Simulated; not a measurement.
# Os6Lu3Si6, a composed functional: a self-consistent calculation at fixed positions

Program: an electronic-structure code (development build), plane waves with its own PAW datasets. The cell is a slab in vacuum. It was generated, and needn't be a real material.

## Input

Lengths are in Å, energies in eV and positions fractional. Keys for the starting density, mixing and convergence are left out.

```yaml
crystal:
  lattice:
    - [5.654444, 0.0, 0.0]
    - [1.546713, -3.863239, 0.0]
    - [0.0, 0.0, 20.888583]
  atoms:
    - { symbol: Os, position: [0.392532, 0.306519, 0.067779] }
    - { symbol: Os, position: [0.067729, 0.484869, 0.251286] }
    - { symbol: Os, position: [0.748561, 0.647962, 0.432862] }
    - { symbol: Os, position: [0.234586, 0.895104, 0.153656] }
    - { symbol: Os, position: [0.895626, 0.065288, 0.340669] }
    - { symbol: Os, position: [0.569704, 0.242375, 0.526592] }
    - { symbol: Lu, position: [0.950515, 0.02752, 0.025953] }
    - { symbol: Lu, position: [0.635639, 0.17066, 0.205588] }
    - { symbol: Lu, position: [0.332734, 0.338461, 0.39105] }
    - { symbol: Si, position: [0.010864, 0.485819, 0.129932] }
    - { symbol: Si, position: [0.69477, 0.660694, 0.31693] }
    - { symbol: Si, position: [0.383648, 0.806489, 0.503377] }
    - { symbol: Si, position: [0.597768, 0.718418, 0.093508] }
    - { symbol: Si, position: [0.295633, 0.845323, 0.272136] }
    - { symbol: Si, position: [0.964997, 0.03796, 0.456699] }
kpoints:
  mp_grid: { grid: [4, 5, 1], shift: [0.5, 0.5, 0.0] }
magnetization:
  spin_polarized: false
scf:
  occupations: { method: methfessel_paxton, width: 0.1478 }
  lower_state_search: "off"
hamiltonian:
  pseudopotentials: { kind: paw }
  xc: { exchange: r2scan, correlation: pbesol }
basis:
  ecutwfc: 500
```

## Result

- Free energy: -116579.1455 eV per cell, -7771.9430 eV per atom (its zero depends on the PAW datasets)
- Energy extrapolated to zero smearing: -116579.1439 eV per cell
- Valence electrons: 195
- k-points at the start of the run: 10
- Spin: not polarised

Electrons near each atom are the smooth valence density's integral over a sphere (radii in Å: Os 1.40, Lu 1.40, Si 1.40). The spheres may overlap, only waves up to 11 Å⁻¹ are summed, and the values aren't ionic charges.

| Atom | Electrons |
|---|---|
| Os 1 | 14.98 |
| Os 2 | 15.05 |
| Os 3 | 15.07 |
| Os 4 | 15.16 |
| Os 5 | 15.10 |
| Os 6 | 14.84 |
| Lu 7 | 22.71 |
| Lu 8 | 22.80 |
| Lu 9 | 22.76 |
| Si 10 | 4.07 |
| Si 11 | 4.23 |
| Si 12 | 3.93 |
| Si 13 | 4.11 |
| Si 14 | 4.00 |
| Si 15 | 3.88 |

Long-wave Fourier components of the smooth valence density, as its integral over the cell times exp(-iG·r), in electrons:

| h k l | d, Å | Re | Im |
|---|---|---|---|
| 0 0 1 | 20.889 | -7.13 | -109 |
| 0 0 2 | 10.444 | 16.7 | -3.80 |
| 0 0 3 | 6.963 | -2.38 | -30.9 |
| 1 0 0 | 5.249 | -3.77 | 4.10 |
| 0 0 4 | 5.222 | 9.87 | 1.22 |
| 1 0 1 | 5.091 | 18.8 | -12.0 |
| 1 0 -1 | 5.091 | 24.4 | -7.27 |
| 1 0 2 | 4.690 | -9.17 | 13.4 |
| 1 0 -2 | 4.690 | -0.31 | -5.91 |
| 1 0 3 | 4.192 | 20.3 | -1.42 |
| 1 0 -3 | 4.192 | 49.9 | -5.45 |
| 0 0 5 | 4.178 | 32.8 | -14.1 |
| 1 1 0 | 3.874 | 16.2 | 44.1 |
| 0 1 0 | 3.863 | 16.1 | -42.2 |

This state isn't known to be the ground state.
